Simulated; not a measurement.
# O2ErRb, PBE: a self-consistent calculation at fixed positions

Program: an electronic-structure code (development build), plane waves with its own PAW datasets. The cell is a slab in vacuum. It was generated, and needn't be a real material.

## Input

Lengths are in Å, energies in eV and positions fractional. Keys for the starting density, mixing and convergence are left out.

```yaml
crystal:
  lattice:
    - [3.413843, 0.0, 0.0]
    - [-1.795802, -6.3741, 0.0]
    - [0.0, 0.0, 14.785312]
  atoms:
    - { symbol: O, position: [0.915418, 0.715498, 0.13491] }
    - { symbol: O, position: [0.723822, 0.334112, 0.027261] }
    - { symbol: Er, position: [0.313904, 0.526128, 0.074306] }
    - { symbol: Rb, position: [0.551945, 0.065113, 0.171782] }
kpoints:
  mp_grid: { grid: [6, 3, 1], shift: [0.0, 0.0, 0.0] }
magnetization:
  spin_polarized: false
scf:
  occupations: { method: fermi_dirac }
  lower_state_search: "off"
hamiltonian:
  pseudopotentials: { kind: paw }
  xc: pbe
basis:
  ecutwfc: 420
```

## Result

- Free energy: -16490.1946 eV per cell, -4122.5487 eV per atom (its zero depends on the PAW datasets)
- Energy extrapolated to zero smearing: -16489.9200 eV per cell
- Valence electrons: 43
- k-points at the start of the run: 10
- Spin: not polarised

Electrons near each atom are the smooth valence density's integral over a sphere (radii in Å: O 0.95, Er 1.40, Rb 1.40). The spheres may overlap, only waves up to 11 Å⁻¹ are summed, and the values aren't ionic charges.

| Atom | Electrons |
|---|---|
| O 1 | 5.56 |
| O 2 | 5.57 |
| Er 3 | 20.11 |
| Rb 4 | 7.49 |

Long-wave Fourier components of the smooth valence density, as the integral over the cell of the density times exp(-iG·r), in electrons:

| h k l | d, Å | Re | Im |
|---|---|---|---|
| 0 0 1 | 14.785 | 33.2 | -22.7 |
| 0 0 2 | 7.393 | 12.6 | -30.4 |
| 0 1 0 | 6.374 | -16.8 | 0.98 |
| 0 1 1 | 5.853 | -14.9 | 4.47 |
| 0 1 -1 | 5.853 | -20.0 | -4.17 |
| 0 0 3 | 4.928 | -3.19 | -23.3 |
| 0 1 2 | 4.827 | -12.1 | 9.33 |
| 0 1 -2 | 4.827 | -20.5 | -14.0 |
| 0 1 3 | 3.899 | -5.59 | 13.0 |
| 0 1 -3 | 3.899 | -12.7 | -24.5 |
| 0 0 4 | 3.696 | -7.85 | -12.8 |
| 1 -1 0 | 3.309 | -3.34 | 6.63 |
| 1 0 0 | 3.286 | -6.93 | -5.19 |
| 1 -1 1 | 3.229 | 0.67 | 8.80 |

This state isn't known to be the ground state. Spin polarisation was switched off, and a magnetic state may lie much lower.
